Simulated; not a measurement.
# F6AsK, r2SCAN: a self-consistent calculation at fixed positions

Program: an electronic-structure code (development build), plane waves with its own PAW datasets. The cell is strained, with displaced atoms. It was generated, and needn't be a real material.

## Input

Lengths are in Å, energies in eV and positions fractional. Keys for the starting density, mixing and convergence are left out.

```yaml
crystal:
  lattice:
    - [3.64016, 2.032904, 2.318706]
    - [-3.664508, 2.070876, 2.322402]
    - [0.02071, -4.182936, 2.390214]
  atoms:
    - { symbol: F, position: [0.301218, 0.284289, 0.930936] }
    - { symbol: F, position: [0.903992, 0.206221, 0.350262] }
    - { symbol: F, position: [0.228497, 0.920054, 0.240081] }
    - { symbol: F, position: [0.774381, 0.776855, 0.064309] }
    - { symbol: F, position: [0.073746, 0.688474, 0.774382] }
    - { symbol: F, position: [0.724924, 0.09526, 0.699157] }
    - { symbol: As, position: [0.999764, 0.013397, 0.983345] }
    - { symbol: K, position: [0.521617, 0.508065, 0.508143] }
kpoints:
  mp_grid: { grid: [4, 4, 4], shift: [0.5, 0.0, 0.0] }
magnetization:
  spin_polarized: false
scf:
  occupations: { method: gaussian, width: 0.011 }
  lower_state_search: "off"
hamiltonian:
  pseudopotentials: { kind: paw }
  xc: r2scan
basis:
  ecutwfc: 500
```

## Result

- Free energy: -11265.7508 eV per cell, -1408.2189 eV per atom (its zero depends on the PAW datasets)
- Energy extrapolated to zero smearing: -11265.7508 eV per cell
- Valence electrons: 66
- k-points at the start of the run: 32
- Spin: not polarised

Electrons near each atom are the smooth valence density's integral over a sphere (radii in Å: F 0.96, As 1.40, K 1.40). The spheres may overlap, only waves up to 11 Å⁻¹ are summed, and the values aren't ionic charges.

| Atom | Electrons |
|---|---|
| F 1 | 6.69 |
| F 2 | 6.68 |
| F 3 | 6.84 |
| F 4 | 6.98 |
| F 5 | 6.74 |
| F 6 | 6.69 |
| As 7 | 16.83 |
| K 8 | 7.84 |

Long-wave Fourier components of the smooth valence density, as the integral over the cell of the density times exp(-iG·r), in electrons:

| h k l | d, Å | Re | Im |
|---|---|---|---|
| 0 0 1 | 4.717 | 12.3 | 2.53 |
| 0 1 0 | 4.681 | 15.0 | -1.32 |
| 1 0 0 | 4.652 | 15.0 | 1.90 |
| 1 -1 0 | 3.652 | 15.7 | 0.33 |
| 0 1 -1 | 3.628 | 13.1 | 8.62 |
| 1 0 -1 | 3.596 | 15.2 | -4.32 |
| 1 0 1 | 3.087 | 11.1 | -5.38 |
| 0 1 1 | 3.083 | 13.1 | 0.19 |
| 1 1 0 | 3.033 | 15.0 | 5.32 |
| 1 -1 1 | 2.898 | 14.8 | -7.06 |
| 1 -1 -1 | 2.878 | 16.5 | -1.50 |
| 1 1 -1 | 2.826 | 10.1 | 7.83 |
| 0 0 2 | 2.358 | 3.82 | 3.99 |
| 1 1 1 | 2.343 | -20.8 | 2.15 |

This state isn't known to be the ground state.
